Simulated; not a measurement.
# F6K2Rh, PBEsol: a self-consistent calculation at fixed positions

Program: an electronic-structure code (development build), plane waves with its own PAW datasets. The cell is a known structure type with other elements put in, then strained and with its atoms displaced. It was generated, and needn't be a real material.

## Input

Lengths are in Å, energies in eV and positions fractional. Keys for the starting density, mixing and convergence are left out.

```yaml
crystal:
  lattice:
    - [5.811687, -0.063393, -0.053656]
    - [-2.960744, 4.907491, 0.09345]
    - [-0.043106, 0.061802, 4.784272]
  atoms:
    - { symbol: F, position: [0.19158, 0.848836, 0.199807] }
    - { symbol: F, position: [0.158026, 0.303965, 0.176178] }
    - { symbol: F, position: [0.700041, 0.826991, 0.210455] }
    - { symbol: F, position: [0.891207, 0.223493, 0.750442] }
    - { symbol: F, position: [0.332641, 0.154698, 0.737728] }
    - { symbol: F, position: [0.792156, 0.635421, 0.760747] }
    - { symbol: K, position: [0.335411, 0.636777, 0.716415] }
    - { symbol: K, position: [0.692489, 0.328998, 0.280631] }
    - { symbol: Rh, position: [0.969531, 0.996367, 0.98373] }
kpoints:
  mp_grid: { grid: [4, 4, 4], shift: [0.5, 0.0, 0.5] }
magnetization:
  spin_polarized: false
scf:
  occupations: { method: fermi_dirac }
  lower_state_search: "off"
hamiltonian:
  pseudopotentials: { kind: paw }
  xc: pbesol
total_charge: 1
basis:
  ecutwfc: 420
```

## Result

- Free energy: -14178.0878 eV per cell, -1575.3431 eV per atom (its zero depends on the PAW datasets)
- Energy extrapolated to zero smearing: -14177.9225 eV per cell
- Valence electrons: 76
- k-points at the start of the run: 32
- Spin: not polarised

Electrons near each atom are the smooth valence density's integral over a sphere (radii in Å: F 0.96, K 1.40, Rh 1.40). The spheres may overlap, only waves up to 11 Å⁻¹ are summed, and the values aren't ionic charges.

| Atom | Electrons |
|---|---|
| F 1 | 6.55 |
| F 2 | 6.69 |
| F 3 | 6.73 |
| F 4 | 6.63 |
| F 5 | 6.54 |
| F 6 | 6.56 |
| K 7 | 7.83 |
| K 8 | 7.80 |
| Rh 9 | 17.03 |

Long-wave Fourier components of the smooth valence density, as its integral over the cell times exp(-iG·r), in electrons:

| h k l | d, Å | Re | Im |
|---|---|---|---|
| 1 -1 0 | 5.039 | 14.8 | 2.22 |
| 1 0 0 | 4.943 | 14.7 | 2.42 |
| 0 1 0 | 4.874 | 10.8 | -2.49 |
| 0 0 1 | 4.782 | 17.0 | 2.64 |
| 1 -1 -1 | 3.520 | 15.2 | 1.31 |
| 0 1 1 | 3.459 | 14.4 | -2.27 |
| 1 0 -1 | 3.440 | 12.7 | 0.18 |
| 1 0 1 | 3.434 | 15.4 | 0.73 |
| 1 -1 1 | 3.420 | 12.5 | 5.17 |
| 0 1 -1 | 3.369 | 11.1 | 4.69 |
| 2 -1 0 | 2.905 | 8.89 | 7.90 |
| 1 -2 0 | 2.862 | 8.78 | -3.37 |
| 1 1 0 | 2.810 | 7.83 | -5.55 |
| 2 -2 0 | 2.520 | -6.30 | 6.10 |

This state isn't known to be the ground state.
